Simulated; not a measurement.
# Ru3LuB2, PBE +U with spin-orbit coupling: a self-consistent calculation at fixed positions

Program: an electronic-structure code (development build), plane waves with its own PAW datasets. The cell is strained, with displaced atoms. It was generated, and needn't be a real material.

## Input

Lengths are in Å, energies in eV and positions fractional. Keys for the starting density, mixing and convergence are left out.

```yaml
crystal:
  lattice:
    - [2.713137, 4.675472, 0.060759]
    - [-2.675256, 4.653601, 0.021473]
    - [0.021785, 0.026326, 2.919629]
  atoms:
    - { symbol: Ru, position: [0.515925, 0.474301, 0.518384], spin: 2, spin_axis: [0.00746, 0.00902, 0.99993] }
    - { symbol: Ru, position: [0.519061, 0.998452, 0.496257], spin: -2, spin_axis: [0.00746, 0.00902, 0.99993] }
    - { symbol: Ru, position: [0.024161, 0.44914, 0.47576], spin: 2, spin_axis: [0.00746, 0.00902, 0.99993] }
    - { symbol: Lu, position: [0.997108, 0.006343, 0.0557] }
    - { symbol: B, position: [0.340426, 0.313457, 0.007142] }
    - { symbol: B, position: [0.667889, 0.660067, 0.050775] }
kpoints:
  mp_grid: { grid: [4, 4, 6], shift: [0.0, 0.5, 0.5] }
magnetization:
  noncollinear: true
  spin_orbit: true
scf:
  occupations: { method: methfessel_paxton, width: 0.0386 }
hamiltonian:
  pseudopotentials: { kind: paw_fr }
  xc: pbe
  hubbard:
    projectors: all-electron-ortho-atomic
    sites: [{ species: Ru, l: d, u_eff: 3.2 }]
basis:
  ecutwfc: 420
```

## Result

- Free energy: -32694.6574 eV per cell, -5449.1096 eV per atom (its zero depends on the PAW datasets)
- Energy extrapolated to zero smearing: -32694.6574 eV per cell
- Valence electrons: 79
- k-points at the start of the run: 96
- Spin: spinor wavefunctions
- Total spin moment of the cell: about (-0.2, 0.5, -0.1) μB

Electrons near each atom are the smooth valence density's integral over a sphere (radii in Å: Ru 1.40, Lu 1.40, B 1.15). The spheres may overlap, only waves up to 11 Å⁻¹ are summed, and the values aren't ionic charges. The spin moments are the program's own, under a smooth weight round each atom that overlaps its neighbours', so an atom can show some of a neighbour's spin and they needn't add up to the total.

| Atom | Electrons | Spin moment (x, y, z), μB |
|---|---|---|
| Ru 1 | 15.79 | -0.09, 0.23, -0.06 |
| Ru 2 | 15.91 | -0.08, 0.17, -0.05 |
| Ru 3 | 15.84 | -0.03, 0.10, -0.01 |
| Lu 4 | 23.06 | 0.01, -0.02, 0.01 |
| B 5 | 3.55 | -0.01, 0.03, -0.01 |
| B 6 | 3.26 | -0.01, 0.02, -0.01 |

Eigenvalues of the Hubbard occupation matrices (spin and orbital together):

- Ru 1 4d: 0.57 0.63 0.67 0.69 0.72 0.74 0.76 0.82 0.84 0.90
- Ru 2 4d: 0.58 0.63 0.67 0.71 0.72 0.75 0.75 0.81 0.83 0.88
- Ru 3 4d: 0.60 0.62 0.69 0.70 0.73 0.75 0.75 0.80 0.85 0.88

Long-wave Fourier components of the smooth valence density, as its integral over the cell times exp(-iG·r), in electrons:

| h k l | d, Å | Re | Im |
|---|---|---|---|
| 1 0 0 | 4.681 | 5.82 | 1.31 |
| 1 1 0 | 4.664 | 6.01 | -0.53 |
| 0 1 0 | 4.649 | 6.84 | -7.02 |
| 0 0 1 | 2.919 | -9.73 | -6.92 |
| 2 1 0 | 2.702 | 9.25 | -1.74 |
| 1 -1 0 | 2.694 | 10.1 | 3.59 |
| 1 2 0 | 2.684 | 8.63 | 2.32 |
| 1 0 1 | 2.501 | 21.4 | -7.33 |
| 1 1 1 | 2.494 | 20.5 | -3.06 |
| 0 1 -1 | 2.477 | 20.8 | 7.90 |
| 0 1 1 | 2.468 | 20.3 | -1.97 |
| 1 1 -1 | 2.455 | 21.4 | 2.36 |
| 1 0 -1 | 2.453 | 20.9 | 6.54 |
| 2 0 0 | 2.341 | 34.9 | -4.81 |

This state isn't known to be the ground state.
